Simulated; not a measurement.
# PO2Yb2, PBE: a self-consistent calculation at fixed positions

Program: an electronic-structure code (development build), plane waves with its own PAW datasets. The cell is a known structure type with other elements put in, then strained and with its atoms displaced. It was generated, and needn't be a real material.

## Input

Lengths are in Å, energies in eV and positions fractional. Keys for the starting density, mixing and convergence are left out.

```yaml
crystal:
  lattice:
    - [1.834203, 3.152149, 0.016004]
    - [-1.772381, 3.116456, 0.038081]
    - [-0.039311, 0.055603, 6.433143]
  atoms:
    - { symbol: P, position: [0.994881, 0.013581, 0.999243] }
    - { symbol: O, position: [0.33468, 0.331688, 0.60941] }
    - { symbol: O, position: [0.657768, 0.676695, 0.387956] }
    - { symbol: Yb, position: [0.338186, 0.336442, 0.291266] }
    - { symbol: Yb, position: [0.677004, 0.660676, 0.709176] }
kpoints:
  mp_grid: { grid: [6, 6, 3], shift: [0.0, 0.0, 0.5] }
magnetization:
  spin_polarized: false
scf:
  occupations: { method: fermi_dirac }
  lower_state_search: "off"
hamiltonian:
  pseudopotentials: { kind: paw }
  xc: pbe
basis:
  ecutwfc: 420
```

## Result

- Free energy: -29485.7064 eV per cell, -5897.1413 eV per atom (its zero depends on the PAW datasets)
- Energy extrapolated to zero smearing: -29485.5467 eV per cell
- Valence electrons: 65
- k-points at the start of the run: 56
- Spin: not polarised

Electrons near each atom are the smooth valence density's integral over a sphere (radii in Å: P 1.39, O 0.95, Yb 1.40). The spheres may overlap, only waves up to 11 Å⁻¹ are summed, and the values aren't ionic charges.

| Atom | Electrons |
|---|---|
| P 1 | 4.46 |
| O 2 | 5.81 |
| O 3 | 5.81 |
| Yb 4 | 22.48 |
| Yb 5 | 22.45 |

Long-wave Fourier components of the smooth valence density, as its integral over the cell times exp(-iG·r), in electrons:

| h k l | d, Å | Re | Im |
|---|---|---|---|
| 0 0 1 | 6.432 | -15.7 | -0.04 |
| 0 0 2 | 3.216 | -26.0 | 0.13 |
| 1 0 0 | 3.153 | -19.3 | 0.73 |
| 1 1 0 | 3.134 | -19.2 | 0.54 |
| 0 1 0 | 3.099 | -20.0 | -0.21 |
| 1 1 1 | 2.837 | 30.8 | -1.31 |
| 1 0 -1 | 2.833 | 31.0 | -1.39 |
| 1 0 1 | 2.829 | -12.9 | 1.46 |
| 0 1 1 | 2.813 | -12.1 | -0.45 |
| 1 1 -1 | 2.798 | -12.8 | 0.67 |
| 0 1 -1 | 2.771 | 29.5 | 0.23 |
| 1 1 2 | 2.264 | 6.03 | 0.06 |
| 1 0 -2 | 2.254 | 5.69 | 0.06 |
| 0 1 2 | 2.253 | 17.1 | 0.16 |

This state isn't known to be the ground state.
